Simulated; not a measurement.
# SnAs2S6Sr2, PBE: a self-consistent calculation at fixed positions

Program: an electronic-structure code (development build), plane waves with its own PAW datasets. The cell is a known structure type with other elements put in, at an estimated volume. It was generated, and needn't be a real material.

## Input

Lengths are in Å, energies in eV and positions fractional. Keys for the starting density, mixing and convergence are left out.

```yaml
crystal:
  lattice:
    - [3.345069, 5.793826, 0.0]
    - [-3.345069, 5.793826, 0.0]
    - [0.0, 0.0, 7.175189]
  atoms:
    - { symbol: Sn, position: [0.0, 0.0, 0.0] }
    - { symbol: As, position: [0.3333, 0.3334, 0.0665] }
    - { symbol: As, position: [0.6667, 0.6666, 0.9335] }
    - { symbol: S, position: [0.1163, 0.2205, 0.2262] }
    - { symbol: S, position: [0.6632, 0.1163, 0.2262] }
    - { symbol: S, position: [0.2205, 0.6632, 0.2262] }
    - { symbol: S, position: [0.8837, 0.7795, 0.7738] }
    - { symbol: S, position: [0.3368, 0.8837, 0.7738] }
    - { symbol: S, position: [0.7795, 0.3368, 0.7738] }
    - { symbol: Sr, position: [0.3333, 0.3334, 0.6033] }
    - { symbol: Sr, position: [0.6667, 0.6666, 0.3967] }
kpoints:
  mp_grid: { grid: [3, 3, 3], shift: [0.0, 0.0, 0.0] }
magnetization:
  spin_polarized: false
scf:
  occupations: { method: fermi_dirac }
  lower_state_search: "off"
hamiltonian:
  pseudopotentials: { kind: paw }
  xc: pbe
basis:
  ecutwfc: 420
```

## Result

- Free energy: -28245.0244 eV per cell, -2567.7295 eV per atom (its zero depends on the PAW datasets)
- Energy extrapolated to zero smearing: -28244.9826 eV per cell
- Valence electrons: 100
- k-points at the start of the run: 14
- Spin: not polarised

Electrons near each atom are the smooth valence density's integral over a sphere (radii in Å: Sn 1.40, As 1.40, S 1.32, Sr 1.40). The spheres may overlap, only waves up to 11 Å⁻¹ are summed, and the values aren't ionic charges.

| Atom | Electrons |
|---|---|
| Sn 1 | 12.42 |
| As 2 | 14.22 |
| As 3 | 14.22 |
| S 4 | 5.39 |
| S 5 | 5.39 |
| S 6 | 5.39 |
| S 7 | 5.39 |
| S 8 | 5.39 |
| S 9 | 5.39 |
| Sr 10 | 7.94 |
| Sr 11 | 7.94 |

Long-wave Fourier components of the smooth valence density, as its integral over the cell times exp(-iG·r), in electrons:

| h k l | d, Å | Re | Im |
|---|---|---|---|
| 0 0 1 | 7.175 | 29.0 | 0.00 |
| 0 1 0 | 5.794 | -5.06 | 0.00 |
| 1 0 0 | 5.794 | -5.04 | 0.00 |
| 1 1 0 | 5.794 | -5.04 | 0.00 |
| 0 1 1 | 4.508 | -3.01 | 0.00 |
| 0 1 -1 | 4.508 | 13.5 | 0.00 |
| 1 0 1 | 4.508 | -3.01 | 0.00 |
| 1 0 -1 | 4.508 | 13.5 | 0.00 |
| 1 1 1 | 4.508 | 13.5 | 0.00 |
| 1 1 -1 | 4.508 | -3.01 | 0.00 |
| 0 0 2 | 3.588 | 7.35 | 0.00 |
| 1 -1 0 | 3.345 | 33.5 | 0.00 |
| 1 2 0 | 3.345 | 33.5 | 0.00 |
| 2 1 0 | 3.345 | 33.5 | 0.00 |

This state isn't known to be the ground state.
